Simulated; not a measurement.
# Sn2Mg4, HSE06: a self-consistent calculation at fixed positions

Program: an electronic-structure code (development build), plane waves with its own PAW datasets. The cell is strained, with displaced atoms. It was generated, and needn't be a real material.

## Input

Lengths are in Å, energies in eV and positions fractional. Keys for the starting density, mixing and convergence are left out.

```yaml
crystal:
  lattice:
    - [-3.302881, 0.001911, 3.30774]
    - [3.29592, 0.002446, 3.300779]
    - [0.000536, 6.592622, 0.004357]
  atoms:
    - { symbol: Sn, position: [0.993369, 0.957818, 0.992765] }
    - { symbol: Sn, position: [0.497123, 0.477257, 0.516383] }
    - { symbol: Mg, position: [0.983463, 0.481481, 0.275697] }
    - { symbol: Mg, position: [0.473128, 0.96828, 0.779539] }
    - { symbol: Mg, position: [0.026345, 0.511397, 0.732742] }
    - { symbol: Mg, position: [0.452347, 0.001767, 0.226627] }
kpoints:
  mp_grid: { grid: [2, 2, 2], shift: [0, 0, 0] }
magnetization:
  spin_polarized: false
scf:
  occupations: { method: fermi_dirac, width: 0.0181 }
hamiltonian:
  pseudopotentials: { kind: paw }
  xc: hse06
basis:
  ecutwfc: 420
```

## Result

The hybrid ran on the mesh above. Its free energy and density were then corrected to a 4×4×3 mesh, by adding the change that a PBE run showed between the two meshes.

- Free energy: -19753.6916 eV per cell, -3292.2819 eV per atom (its zero depends on the PAW datasets)
- Valence electrons: 68
- k-points at the start of the run: 8
- Spin: not polarised

Electrons near each atom are the smooth valence density's integral over a sphere (radii in Å: Sn 1.40, Mg 1.40). The spheres may overlap, only waves up to 11 Å⁻¹ are summed, and the values aren't ionic charges.

| Atom | Electrons |
|---|---|
| Sn 1 | 12.57 |
| Sn 2 | 12.53 |
| Mg 3 | 8.90 |
| Mg 4 | 9.01 |
| Mg 5 | 9.01 |
| Mg 6 | 8.93 |

Long-wave Fourier components of the smooth valence density, as its integral over the cell times exp(-iG·r), in electrons:

| h k l | d, Å | Re | Im |
|---|---|---|---|
| 0 0 1 | 6.593 | 0.62 | 1.87 |
| 1 0 0 | 4.674 | 0.29 | -4.14 |
| 0 1 0 | 4.665 | -0.37 | 2.52 |
| 1 0 1 | 3.815 | 16.2 | -0.76 |
| 1 0 -1 | 3.812 | 14.0 | 0.77 |
| 0 1 1 | 3.810 | 20.8 | 3.49 |
| 0 1 -1 | 3.806 | 26.8 | 5.19 |
| 1 1 0 | 3.304 | -10.9 | -0.47 |
| 1 -1 0 | 3.299 | -11.5 | -4.36 |
| 0 0 2 | 3.296 | -10.4 | 0.27 |
| 1 1 1 | 2.956 | -3.46 | 1.83 |
| 1 1 -1 | 2.952 | 2.32 | -0.94 |
| 1 -1 -1 | 2.951 | 2.24 | -2.08 |
| 1 -1 1 | 2.950 | -3.21 | -0.31 |

This state isn't known to be the ground state.
